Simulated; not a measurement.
# GeS2, PBE: a self-consistent calculation at fixed positions

Program: an electronic-structure code (development build), plane waves with its own PAW datasets. The system is an isolated atom, molecule or cluster in a periodic box.

## Input

Lengths are in Å, energies in eV and positions fractional. Keys for the starting density, mixing and convergence are left out.

```yaml
crystal:
  lattice:
    - [13.63524, 0.0, 0.0]
    - [0.0, 14.632357, 0.0]
    - [0.0, 0.0, 12.721665]
  atoms:
    - { symbol: Ge, position: [0.532179446, 0.529907928, 0.548816422] }
    - { symbol: S, position: [0.420953822, 0.607731947, 0.451183578] }
    - { symbol: S, position: [0.579046178, 0.392268053, 0.476381155] }
kpoints:
  mp_grid: { grid: [1, 1, 1], shift: [0.0, 0.0, 0.0] }
magnetization:
  spin_polarized: false
scf:
  occupations: { method: cold, width: 0.0577 }
  lower_state_search: "off"
hamiltonian:
  pseudopotentials: { kind: paw }
  xc: pbe
basis:
  ecutwfc: 420
```

## Result

- Free energy: -6096.1939 eV per cell, -2032.0646 eV per atom (its zero depends on the PAW datasets)
- Energy extrapolated to zero smearing: -6096.1923 eV per cell
- Valence electrons: 26
- k-points at the start of the run: 1
- Spin: not polarised

Electrons near each atom are the smooth valence density's integral over a sphere (radii in Å: Ge 1.40, S 1.32). The spheres may overlap, only waves up to 11 Å⁻¹ are summed, and the values aren't ionic charges.

| Atom | Electrons |
|---|---|
| Ge 1 | 12.66 |
| S 2 | 5.01 |
| S 3 | 4.99 |

Long-wave Fourier components of the smooth valence density, as its integral over the cell times exp(-iG·r), in electrons:

| h k l | d, Å | Re | Im |
|---|---|---|---|
| 0 1 0 | 14.632 | -22.4 | 2.49 |
| 1 0 0 | 13.635 | -23.5 | 2.69 |
| 0 0 1 | 12.722 | -24.1 | 1.41 |
| 1 1 0 | 9.976 | 23.3 | -5.01 |
| 1 -1 0 | 9.976 | 17.5 | -0.19 |
| 0 1 1 | 9.601 | 20.7 | -4.08 |
| 0 1 -1 | 9.601 | 21.0 | -0.32 |
| 1 0 1 | 9.302 | 20.6 | -4.22 |
| 1 0 -1 | 9.302 | 22.9 | -0.94 |
| 1 1 1 | 7.850 | -20.4 | 5.84 |
| 1 1 -1 | 7.850 | -22.9 | 3.40 |
| 1 -1 1 | 7.850 | -15.5 | 3.17 |
| 1 -1 -1 | 7.850 | -17.1 | -2.50 |
| 0 2 0 | 7.316 | 14.1 | -4.58 |

This state isn't known to be the ground state.
